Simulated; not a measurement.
# Ge3O6Ag2Fe2S4, PBE: a self-consistent calculation at fixed positions

Program: an electronic-structure code (development build), plane waves with its own PAW datasets. The cell is a stack of two films. It was generated, and needn't be a real material.

## Input

Lengths are in Å, energies in eV and positions fractional. Keys for the starting density, mixing and convergence are left out.

```yaml
crystal:
  lattice:
    - [5.381281, -0.09308, 0.033774]
    - [2.572957, 6.627358, -0.009132]
    - [0.059084, -0.036001, 9.234971]
  atoms:
    - { symbol: Ge, position: [0.345198, 0.761418, 0.108879] }
    - { symbol: Ge, position: [0.314793, 0.177328, 0.190617] }
    - { symbol: Ge, position: [0.94172, 0.586954, 0.275157] }
    - { symbol: O, position: [0.72801, 0.682176, 0.122761] }
    - { symbol: O, position: [0.209652, 0.01152, 0.113131] }
    - { symbol: O, position: [0.455301, 0.290629, 0.069551] }
    - { symbol: O, position: [0.026751, 0.351344, 0.28252] }
    - { symbol: O, position: [0.577795, 0.058153, 0.322969] }
    - { symbol: O, position: [0.239236, 0.655918, 0.264502] }
    - { symbol: Ag, position: [0.700171, 0.19374, 0.471933] }
    - { symbol: Ag, position: [0.780238, 0.988412, 0.862114] }
    - { symbol: Fe, position: [0.087192, 0.389776, 0.724109] }
    - { symbol: Fe, position: [0.390557, 0.792667, 0.599866] }
    - { symbol: S, position: [0.035583, 0.082679, 0.66576] }
    - { symbol: S, position: [0.699501, 0.687581, 0.780024] }
    - { symbol: S, position: [0.368235, 0.291691, 0.925347] }
    - { symbol: S, position: [0.291638, 0.499119, 0.557138] }
kpoints:
  mp_grid: { grid: [4, 3, 2], shift: [0.5, 0.0, 0.0] }
magnetization:
  spin_polarized: false
scf:
  occupations: { method: fermi_dirac }
  lower_state_search: "off"
hamiltonian:
  pseudopotentials: { kind: paw }
  xc: pbe
basis:
  ecutwfc: 420
```

## Result

- Free energy: -44028.1650 eV per cell, -2589.8921 eV per atom (its zero depends on the PAW datasets)
- Energy extrapolated to zero smearing: -44027.9334 eV per cell
- Valence electrons: 172
- k-points at the start of the run: 12
- Spin: not polarised

Electrons near each atom are the smooth valence density's integral over a sphere (radii in Å: Ge 1.40, O 0.95, Ag 1.40, Fe 1.40, S 1.32). The spheres may overlap, only waves up to 11 Å⁻¹ are summed, and the values aren't ionic charges.

| Atom | Electrons |
|---|---|
| Ge 1 | 14.10 |
| Ge 2 | 15.19 |
| Ge 3 | 14.63 |
| O 4 | 5.65 |
| O 5 | 5.98 |
| O 6 | 6.16 |
| O 7 | 5.94 |
| O 8 | 5.65 |
| O 9 | 5.71 |
| Ag 10 | 18.17 |
| Ag 11 | 17.99 |
| Fe 12 | 15.56 |
| Fe 13 | 15.31 |
| S 14 | 5.34 |
| S 15 | 5.21 |
| S 16 | 6.78 |
| S 17 | 5.27 |

Long-wave Fourier components of the smooth valence density, as its integral over the cell times exp(-iG·r), in electrons:

| h k l | d, Å | Re | Im |
|---|---|---|---|
| 0 0 1 | 9.234 | -0.44 | -11.5 |
| 0 1 0 | 6.671 | 8.21 | -7.51 |
| 0 1 -1 | 5.427 | 8.55 | 1.55 |
| 0 1 1 | 5.388 | 9.02 | 16.2 |
| 1 0 0 | 5.050 | -5.91 | -10.5 |
| 1 1 0 | 4.929 | -15.7 | 8.36 |
| 0 0 2 | 4.617 | -23.1 | -20.5 |
| 1 0 1 | 4.458 | -14.9 | -0.77 |
| 1 0 -1 | 4.404 | 11.0 | -14.9 |
| 1 1 1 | 4.364 | -15.7 | 11.5 |
| 1 1 -1 | 4.333 | -12.2 | -7.06 |
| 0 1 -2 | 3.810 | -0.84 | -11.8 |
| 0 1 2 | 3.783 | 34.7 | 3.76 |
| 1 -1 0 | 3.487 | -25.3 | 21.5 |

This state isn't known to be the ground state.
